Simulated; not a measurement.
# Eu2As2Mn2F2, PBE: a self-consistent calculation at fixed positions

Program: an electronic-structure code (development build), plane waves with its own PAW datasets. The cell is a crystal's, with a point defect. It was generated, and needn't be a real material.

## Input

Lengths are in Å, energies in eV and positions fractional. Keys for the starting density, mixing and convergence are left out.

```yaml
crystal:
  lattice:
    - [4.164708, -0.009901, 0.023293]
    - [-0.009901, 4.196256, 0.003497]
    - [0.051328, 0.007706, 9.212555]
  atoms:
    - { symbol: Eu, position: [0.50644, 0.007373, 0.349474] }
    - { symbol: Eu, position: [0.004557, 0.506398, 0.655611] }
    - { symbol: As, position: [0.014272, 0.510463, 0.161806] }
    - { symbol: As, position: [0.491291, 0.980023, 0.840381] }
    - { symbol: Mn, position: [0.994288, 0.992348, 0.994505] }
    - { symbol: Mn, position: [0.507356, 0.495893, 0.006416] }
    - { symbol: F, position: [0.508503, 0.486162, 0.505975] }
    - { symbol: F, position: [0.994834, 0.99437, 0.505552] }
kpoints:
  mp_grid: { grid: [4, 4, 2], shift: [0.0, 0.0, 0.5] }
magnetization:
  spin_polarized: false
scf:
  occupations: { method: fermi_dirac }
  lower_state_search: "off"
hamiltonian:
  pseudopotentials: { kind: paw }
  xc: pbe
basis:
  ecutwfc: 420
```

## Result

- Free energy: -36653.0085 eV per cell, -4581.6261 eV per atom (its zero depends on the PAW datasets)
- Energy extrapolated to zero smearing: -36651.9927 eV per cell
- Valence electrons: 108
- k-points at the start of the run: 16
- Spin: not polarised

Electrons near each atom are the smooth valence density's integral over a sphere (radii in Å: Eu 1.40, As 1.40, Mn 1.40, F 0.96). The spheres may overlap, only waves up to 11 Å⁻¹ are summed, and the values aren't ionic charges.

| Atom | Electrons |
|---|---|
| Eu 1 | 14.65 |
| Eu 2 | 14.66 |
| As 3 | 14.11 |
| As 4 | 14.13 |
| Mn 5 | 14.33 |
| Mn 6 | 14.33 |
| F 7 | 6.70 |
| F 8 | 6.70 |

Long-wave Fourier components of the smooth valence density, as its integral over the cell times exp(-iG·r), in electrons:

| h k l | d, Å | Re | Im |
|---|---|---|---|
| 0 0 1 | 9.212 | 12.4 | 0.60 |
| 0 0 2 | 4.606 | 18.0 | -0.63 |
| 0 1 0 | 4.196 | -0.06 | 2.19 |
| 1 0 0 | 4.165 | -0.01 | -0.05 |
| 0 1 1 | 3.821 | -1.66 | 3.20 |
| 0 1 -1 | 3.816 | 1.20 | 0.41 |
| 1 0 1 | 3.811 | 0.45 | -0.21 |
| 1 0 -1 | 3.779 | -0.15 | -0.81 |
| 1 0 2 | 3.106 | -1.73 | -33.5 |
| 0 1 2 | 3.105 | 1.06 | 37.7 |
| 0 1 -2 | 3.099 | 0.73 | -39.5 |
| 1 0 -2 | 3.072 | 0.09 | 37.1 |
| 0 0 3 | 3.071 | 8.64 | 0.53 |
| 1 -1 0 | 2.963 | -7.68 | -0.87 |

This state isn't known to be the ground state.
